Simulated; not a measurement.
# Hg4Cd8, r2SCAN: a self-consistent calculation at fixed positions

Program: an electronic-structure code (development build), plane waves with its own PAW datasets. The cell is a known structure type with other elements put in, then strained and with its atoms displaced. It was generated, and needn't be a real material.

## Input

Lengths are in Å, energies in eV and positions fractional. Keys for the starting density, mixing and convergence are left out.

```yaml
crystal:
  lattice:
    - [5.977338, -0.08454, 0.013067]
    - [-3.061883, 5.117435, 0.057598]
    - [0.021621, 0.122527, 9.717127]
  atoms:
    - { symbol: Hg, position: [0.331434, 0.664253, 0.069949] }
    - { symbol: Hg, position: [0.667251, 0.330517, 0.575986] }
    - { symbol: Hg, position: [0.307843, 0.646917, 0.435262] }
    - { symbol: Hg, position: [0.669043, 0.338391, 0.92893] }
    - { symbol: Cd, position: [0.989213, 0.986438, 0.006746] }
    - { symbol: Cd, position: [0.008047, 0.014553, 0.495575] }
    - { symbol: Cd, position: [0.165664, 0.354525, 0.249378] }
    - { symbol: Cd, position: [0.811086, 0.154525, 0.76007] }
    - { symbol: Cd, position: [0.655368, 0.812287, 0.262341] }
    - { symbol: Cd, position: [0.848183, 0.666993, 0.749245] }
    - { symbol: Cd, position: [0.182509, 0.847848, 0.253669] }
    - { symbol: Cd, position: [0.358604, 0.186938, 0.745716] }
kpoints:
  mp_grid: { grid: [4, 4, 2], shift: [0.0, 0.0, 0.5] }
magnetization:
  spin_polarized: false
scf:
  occupations: { method: fermi_dirac, width: 0.0202 }
  lower_state_search: "off"
hamiltonian:
  pseudopotentials: { kind: paw }
  xc: r2scan
basis:
  ecutwfc: 500
```

## Result

- Free energy: -121444.6695 eV per cell, -10120.3891 eV per atom (its zero depends on the PAW datasets)
- Energy extrapolated to zero smearing: -121444.6625 eV per cell
- Valence electrons: 240
- k-points at the start of the run: 16
- Spin: not polarised

Electrons near each atom are the smooth valence density's integral over a sphere (radii in Å: Hg 1.40, Cd 1.40). The spheres may overlap, only waves up to 11 Å⁻¹ are summed, and the values aren't ionic charges.

| Atom | Electrons |
|---|---|
| Hg 1 | 18.91 |
| Hg 2 | 19.02 |
| Hg 3 | 18.94 |
| Hg 4 | 18.98 |
| Cd 5 | 18.69 |
| Cd 6 | 18.72 |
| Cd 7 | 19.24 |
| Cd 8 | 19.09 |
| Cd 9 | 19.05 |
| Cd 10 | 19.12 |
| Cd 11 | 19.02 |
| Cd 12 | 19.26 |

Long-wave Fourier components of the smooth valence density, as its integral over the cell times exp(-iG·r), in electrons:

| h k l | d, Å | Re | Im |
|---|---|---|---|
| 0 0 1 | 9.715 | -1.24 | 0.01 |
| 1 -1 0 | 5.214 | 13.3 | -0.82 |
| 1 0 0 | 5.085 | 15.2 | -0.45 |
| 0 1 0 | 5.072 | 12.2 | -0.06 |
| 0 0 2 | 4.857 | -25.5 | 2.49 |
| 1 -1 -1 | 4.611 | -54.9 | 2.25 |
| 1 -1 1 | 4.578 | 54.1 | -3.57 |
| 0 1 1 | 4.544 | 53.8 | 2.41 |
| 1 0 1 | 4.537 | -56.5 | 0.61 |
| 1 0 -1 | 4.474 | 54.9 | 6.98 |
| 0 1 -1 | 4.450 | -52.6 | 1.03 |
| 1 -1 -2 | 3.570 | 3.47 | 3.21 |
| 0 1 2 | 3.554 | -2.48 | 0.67 |
| 1 0 2 | 3.543 | 0.31 | -0.28 |

This state isn't known to be the ground state.
